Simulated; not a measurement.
# F6MgPd, a composed functional: a self-consistent calculation at fixed positions

Program: an electronic-structure code (development build), plane waves with its own PAW datasets. The cell is disordered. It was generated, and needn't be a real material.

## Input

Lengths are in Å, energies in eV and positions fractional. Keys for the starting density, mixing and convergence are left out.

```yaml
crystal:
  lattice:
    - [5.492555, 0.510291, 0.051643]
    - [-0.441209, 3.694879, -0.601198]
    - [-0.267343, -0.681227, 5.099502]
  atoms:
    - { symbol: F, position: [0.220374, 0.439126, 0.482809] }
    - { symbol: F, position: [0.839442, 0.278528, 0.268186] }
    - { symbol: F, position: [0.573549, 0.363954, 0.653366] }
    - { symbol: F, position: [0.916956, 0.463432, 0.651956] }
    - { symbol: F, position: [0.926369, 0.611158, 0.041244] }
    - { symbol: F, position: [0.695919, 0.107498, 0.903801] }
    - { symbol: Mg, position: [0.185919, 0.052724, 0.856153] }
    - { symbol: Pd, position: [0.527984, 0.765663, 0.267107] }
kpoints:
  mp_grid: { grid: [3, 5, 4], shift: [0.5, 0.5, 0.0] }
magnetization:
  spin_polarized: false
scf:
  occupations: { method: fermi_dirac }
  lower_state_search: "off"
hamiltonian:
  pseudopotentials: { kind: paw }
  xc: { exchange: { rpbe: 0.34, rpw86: 0.66 }, correlation: pbe }
basis:
  ecutwfc: 420
```

## Result

- Free energy: -13804.7237 eV per cell, -1725.5905 eV per atom (its zero depends on the PAW datasets)
- Energy extrapolated to zero smearing: -13804.5835 eV per cell
- Valence electrons: 70
- k-points at the start of the run: 31
- Spin: not polarised

Electrons near each atom are the smooth valence density's integral over a sphere (radii in Å: F 0.96, Mg 1.40, Pd 1.40). The spheres may overlap, only waves up to 11 Å⁻¹ are summed, and the values aren't ionic charges.

| Atom | Electrons |
|---|---|
| F 1 | 6.56 |
| F 2 | 6.49 |
| F 3 | 6.51 |
| F 4 | 6.50 |
| F 5 | 6.56 |
| F 6 | 6.52 |
| Mg 7 | 8.35 |
| Pd 8 | 16.67 |

Long-wave Fourier components of the smooth valence density, as its integral over the cell times exp(-iG·r), in electrons:

| h k l | d, Å | Re | Im |
|---|---|---|---|
| 1 0 0 | 5.503 | -3.81 | 9.24 |
| 0 0 1 | 4.933 | 0.51 | -3.10 |
| 1 0 -1 | 3.798 | 0.46 | -4.73 |
| 0 1 0 | 3.613 | -7.67 | -2.87 |
| 1 0 1 | 3.560 | 10.1 | 13.7 |
| 0 1 -1 | 3.412 | -1.80 | 2.08 |
| 1 -1 0 | 3.084 | -9.00 | 5.07 |
| 1 1 0 | 2.961 | -3.98 | -12.2 |
| 1 1 -1 | 2.904 | 8.69 | -3.93 |
| 1 -1 1 | 2.896 | 18.9 | -5.85 |
| 2 0 0 | 2.751 | 3.40 | -4.66 |
| 0 1 1 | 2.587 | 25.8 | 5.18 |
| 2 0 -1 | 2.472 | -9.04 | 8.43 |
| 0 0 2 | 2.466 | -8.43 | 3.59 |

This state isn't known to be the ground state.
